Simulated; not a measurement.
# Li2Si2Se2, r2SCAN: a self-consistent calculation at fixed positions

Program: an electronic-structure code (development build), plane waves with its own PAW datasets. The cell is a known structure type with other elements put in, then strained and with its atoms displaced. It was generated, and needn't be a real material.

## Input

Lengths are in Å, energies in eV and positions fractional. Keys for the starting density, mixing and convergence are left out.

```yaml
crystal:
  lattice:
    - [3.510417, -0.033608, -0.022376]
    - [-0.033608, 3.505911, 0.014675]
    - [-0.051286, 0.033635, 8.075799]
  atoms:
    - { symbol: Li, position: [0.992866, 0.486645, 0.249137] }
    - { symbol: Li, position: [0.467025, 0.95104, 0.726775] }
    - { symbol: Si, position: [0.002616, 0.991725, 0.990531] }
    - { symbol: Si, position: [0.488856, 0.458243, 0.998629] }
    - { symbol: Se, position: [0.023989, 0.504603, 0.613728] }
    - { symbol: Se, position: [0.493881, 0.99097, 0.374795] }
kpoints:
  mp_grid: { grid: [5, 5, 3], shift: [0.0, 0.5, 0.0] }
magnetization:
  spin_polarized: false
scf:
  occupations: { method: fermi_dirac, width: 0.0451 }
  lower_state_search: "off"
hamiltonian:
  pseudopotentials: { kind: paw }
  xc: r2scan
total_charge: 1
basis:
  ecutwfc: 500
```

## Result

- Free energy: -12652.3818 eV per cell, -2108.7303 eV per atom (its zero depends on the PAW datasets)
- Energy extrapolated to zero smearing: -12652.3706 eV per cell
- Valence electrons: 45
- k-points at the start of the run: 38
- Spin: not polarised

Electrons near each atom are the smooth valence density's integral over a sphere (radii in Å: Li 1.40, Si 1.40, Se 1.40). The spheres may overlap, only waves up to 11 Å⁻¹ are summed, and the values aren't ionic charges.

| Atom | Electrons |
|---|---|
| Li 1 | 2.81 |
| Li 2 | 2.88 |
| Si 3 | 3.22 |
| Si 4 | 3.22 |
| Se 5 | 14.69 |
| Se 6 | 14.66 |

Long-wave Fourier components of the smooth valence density, as its integral over the cell times exp(-iG·r), in electrons:

| h k l | d, Å | Re | Im |
|---|---|---|---|
| 0 0 1 | 8.075 | -15.7 | -0.59 |
| 0 0 2 | 4.038 | 1.34 | -0.28 |
| 1 0 0 | 3.510 | -0.07 | -2.73 |
| 0 1 0 | 3.505 | -0.06 | 1.14 |
| 1 0 -1 | 3.234 | -1.49 | -10.1 |
| 0 1 1 | 3.225 | -0.18 | -12.7 |
| 0 1 -1 | 3.206 | 0.84 | 10.6 |
| 1 0 1 | 3.204 | 1.12 | 13.1 |
| 0 0 3 | 2.692 | 14.9 | 1.69 |
| 1 0 -2 | 2.666 | 2.51 | 19.2 |
| 0 1 2 | 2.658 | -1.38 | 18.9 |
| 0 1 -2 | 2.636 | -1.14 | -19.8 |
| 1 0 2 | 2.632 | 0.10 | -19.0 |
| 1 -1 0 | 2.504 | -21.4 | 1.44 |

This state isn't known to be the ground state.
